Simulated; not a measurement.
# Sn2, r2SCAN: a self-consistent calculation at fixed positions

Program: an electronic-structure code (development build), plane waves with its own PAW datasets. The cell is a known structure type with other elements put in, at an estimated volume. It was generated, and needn't be a real material.

## Input

Lengths are in Å, energies in eV and positions fractional. Keys for the starting density, mixing and convergence are left out.

```yaml
crystal:
  lattice:
    - [0.0, 2.820643, 2.820643]
    - [2.820643, 0.0, 2.820643]
    - [2.820643, 2.820643, 0.0]
  atoms:
    - { symbol: Sn, position: [0.0, 0.0, 0.0] }
    - { symbol: Sn, position: [0.25, 0.25, 0.25] }
kpoints:
  mp_grid: { grid: [6, 6, 6], shift: [0.0, 0.0, 0.0] }
magnetization:
  spin_polarized: false
scf:
  occupations: { method: fermi_dirac }
  lower_state_search: "off"
hamiltonian:
  pseudopotentials: { kind: paw }
  xc: r2scan
basis:
  ecutwfc: 500
```

## Result

- Free energy: -12074.2280 eV per cell, -6037.1140 eV per atom (its zero depends on the PAW datasets)
- Energy extrapolated to zero smearing: -12074.2243 eV per cell
- Valence electrons: 28
- k-points at the start of the run: 16
- Spin: not polarised

Electrons near each atom are the smooth valence density's integral over a sphere (radii in Å: Sn 1.40). The spheres may overlap, only waves up to 11 Å⁻¹ are summed, and the values aren't ionic charges.

| Atom | Electrons |
|---|---|
| Sn 1 | 13.02 |
| Sn 2 | 13.02 |

Long-wave Fourier components of the smooth valence density, as its integral over the cell times exp(-iG·r), in electrons:

| h k l | d, Å | Re | Im |
|---|---|---|---|
| 1 1 1 | 3.257 | 8.80 | 8.80 |
| 0 0 1 | 3.257 | 8.80 | -8.80 |
| 0 1 0 | 3.257 | 8.80 | -8.80 |
| 1 0 0 | 3.257 | 8.80 | -8.80 |
| 1 2 1 | 1.994 | 10.3 | 0.00 |
| 2 1 1 | 1.994 | 10.3 | 0.00 |
| 0 1 -1 | 1.994 | 10.3 | 0.00 |
| 1 0 -1 | 1.994 | 10.3 | 0.00 |
| 1 1 2 | 1.994 | 10.3 | 0.00 |
| 1 -1 0 | 1.994 | 10.3 | 0.00 |
| 0 1 2 | 1.701 | 4.01 | 4.01 |
| 0 2 1 | 1.701 | 4.01 | 4.01 |
| 1 0 2 | 1.701 | 4.01 | 4.01 |
| 1 2 2 | 1.701 | 4.01 | -4.01 |

This state isn't known to be the ground state.
